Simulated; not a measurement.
# O8Pt3S2, PBE: a self-consistent calculation at fixed positions

Program: an electronic-structure code (development build), plane waves with its own PAW datasets. The cell is a known structure type with other elements put in, then strained and with its atoms displaced. It was generated, and needn't be a real material.

## Input

Lengths are in Å, energies in eV and positions fractional. Keys for the starting density, mixing and convergence are left out.

```yaml
crystal:
  lattice:
    - [3.030904, 5.237949, 0.00285]
    - [-3.039761, 5.243063, 0.007219]
    - [-0.000668, -3.488853, 5.018009]
  atoms:
    - { symbol: O, position: [0.876046, 0.443976, 0.209647] }
    - { symbol: O, position: [0.888043, 0.882149, 0.207029] }
    - { symbol: O, position: [0.438059, 0.88521, 0.214571] }
    - { symbol: O, position: [0.10679, 0.567504, 0.779312] }
    - { symbol: O, position: [0.561469, 0.107257, 0.77597] }
    - { symbol: O, position: [0.122193, 0.101084, 0.786821] }
    - { symbol: O, position: [0.386898, 0.397876, 0.199284] }
    - { symbol: O, position: [0.611216, 0.597136, 0.819416] }
    - { symbol: Pt, position: [0.511967, 0.497626, 0.014864] }
    - { symbol: Pt, position: [0.995977, 0.502439, 0.006869] }
    - { symbol: Pt, position: [0.512826, 0.991264, 0.997184] }
    - { symbol: S, position: [0.144326, 0.14874, 0.437394] }
    - { symbol: S, position: [0.853807, 0.865533, 0.577871] }
kpoints:
  mp_grid: { grid: [4, 4, 4], shift: [0.0, 0.5, 0.0] }
magnetization:
  spin_polarized: false
scf:
  occupations: { method: fermi_dirac }
  lower_state_search: "off"
hamiltonian:
  pseudopotentials: { kind: paw }
  xc: pbe
basis:
  ecutwfc: 420
```

## Result

- Free energy: -43891.2617 eV per cell, -3376.2509 eV per atom (its zero depends on the PAW datasets)
- Energy extrapolated to zero smearing: -43891.1404 eV per cell
- Valence electrons: 114
- k-points at the start of the run: 32
- Spin: not polarised

Electrons near each atom are the smooth valence density's integral over a sphere (radii in Å: O 0.95, Pt 1.40, S 1.32). The spheres may overlap, only waves up to 11 Å⁻¹ are summed, and the values aren't ionic charges.

| Atom | Electrons |
|---|---|
| O 1 | 5.73 |
| O 2 | 5.69 |
| O 3 | 5.61 |
| O 4 | 5.55 |
| O 5 | 5.61 |
| O 6 | 5.59 |
| O 7 | 5.68 |
| O 8 | 5.77 |
| Pt 9 | 17.76 |
| Pt 10 | 17.80 |
| Pt 11 | 17.72 |
| S 12 | 4.84 |
| S 13 | 4.87 |

Long-wave Fourier components of the smooth valence density, as its integral over the cell times exp(-iG·r), in electrons:

| h k l | d, Å | Re | Im |
|---|---|---|---|
| 0 0 1 | 5.021 | 46.8 | -1.44 |
| 0 1 0 | 4.967 | -11.4 | 1.38 |
| 1 0 0 | 4.957 | -11.4 | 2.74 |
| 1 1 -1 | 4.947 | -11.1 | -0.49 |
| 1 0 -1 | 4.307 | -19.7 | 2.23 |
| 0 1 -1 | 4.306 | -20.4 | -1.33 |
| 1 1 0 | 4.306 | -20.7 | -0.68 |
| 0 1 1 | 3.065 | -13.8 | 3.94 |
| 1 0 1 | 3.060 | -13.2 | 3.28 |
| 1 1 -2 | 3.055 | -14.3 | -0.77 |
| 1 -1 0 | 3.035 | -4.82 | -1.09 |
| 1 2 -1 | 3.030 | -5.14 | 0.60 |
| 2 1 -1 | 3.026 | -5.03 | -0.28 |
| 1 1 1 | 2.614 | -9.58 | -1.73 |

This state isn't known to be the ground state.
